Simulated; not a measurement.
# Ca3Al7Ag2, a composed functional: a self-consistent calculation at fixed positions

Program: an electronic-structure code (development build), plane waves with its own PAW datasets. The cell is strained, with displaced atoms. It was generated, and needn't be a real material.

## Input

Lengths are in Å, energies in eV and positions fractional. Keys for the starting density, mixing and convergence are left out.

```yaml
crystal:
  lattice:
    - [2.682349, 4.648814, -0.054023]
    - [-2.826608, 4.732102, -0.021422]
    - [-0.003767, -3.196254, 8.839738]
  atoms:
    - { symbol: Ca, position: [0.139345, 0.141452, 0.419513] }
    - { symbol: Ca, position: [0.840343, 0.864717, 0.578726] }
    - { symbol: Al, position: [0.588628, 0.576323, 0.251603] }
    - { symbol: Al, position: [0.077166, 0.586115, 0.258698] }
    - { symbol: Al, position: [0.593204, 0.075259, 0.256223] }
    - { symbol: Al, position: [0.934637, 0.417377, 0.745426] }
    - { symbol: Al, position: [0.429011, 0.415855, 0.748614] }
    - { symbol: Al, position: [0.426988, 0.923948, 0.752765] }
    - { symbol: Al, position: [0.519292, 0.479286, 0.501981] }
    - { symbol: Ca, position: [0.007203, 0.985917, 0.998771] }
    - { symbol: Ag, position: [0.330949, 0.345692, 0.001729] }
    - { symbol: Ag, position: [0.671407, 0.660926, 0.999291] }
kpoints:
  mp_grid: { grid: [4, 4, 2], shift: [0.5, 0.5, 0.0] }
magnetization:
  spin_polarized: false
scf:
  occupations: { method: fermi_dirac }
  lower_state_search: "off"
hamiltonian:
  pseudopotentials: { kind: paw }
  xc: { exchange: { b88: 0.81, slater: 0.19 }, correlation: pbe }
basis:
  ecutwfc: 420
```

## Result

- Free energy: -24295.0883 eV per cell, -2024.5907 eV per atom (its zero depends on the PAW datasets)
- Energy extrapolated to zero smearing: -24295.0219 eV per cell
- Valence electrons: 89
- k-points at the start of the run: 16
- Spin: not polarised

Electrons near each atom are the smooth valence density's integral over a sphere (radii in Å: Ca 1.40, Al 1.40, Ag 1.40). The spheres may overlap, only waves up to 11 Å⁻¹ are summed, and the values aren't ionic charges.

| Atom | Electrons |
|---|---|
| Ca 1 | 8.62 |
| Ca 2 | 8.62 |
| Al 3 | 2.22 |
| Al 4 | 2.21 |
| Al 5 | 2.19 |
| Al 6 | 2.23 |
| Al 7 | 2.23 |
| Al 8 | 2.17 |
| Al 9 | 2.23 |
| Ca 10 | 8.46 |
| Ag 11 | 18.23 |
| Ag 12 | 18.23 |

Long-wave Fourier components of the smooth valence density, as its integral over the cell times exp(-iG·r), in electrons:

| h k l | d, Å | Re | Im |
|---|---|---|---|
| 0 0 1 | 8.813 | 26.2 | -0.10 |
| 0 1 0 | 4.737 | -4.44 | 0.60 |
| 1 1 -1 | 4.629 | -1.52 | 1.11 |
| 1 0 0 | 4.600 | -2.98 | 0.77 |
| 0 1 -1 | 4.519 | -12.6 | 1.20 |
| 1 0 -1 | 4.443 | -9.58 | -0.51 |
| 0 0 2 | 4.407 | 39.1 | 0.22 |
| 1 1 0 | 4.396 | -10.9 | 0.72 |
| 0 1 1 | 3.895 | -19.9 | 1.41 |
| 1 1 -2 | 3.854 | -17.6 | 0.10 |
| 1 0 1 | 3.790 | -17.4 | -1.23 |
| 0 1 -2 | 3.555 | -11.8 | 0.61 |
| 1 0 -2 | 3.540 | -10.8 | -0.62 |
| 1 1 1 | 3.480 | -9.27 | 0.37 |

This state isn't known to be the ground state.
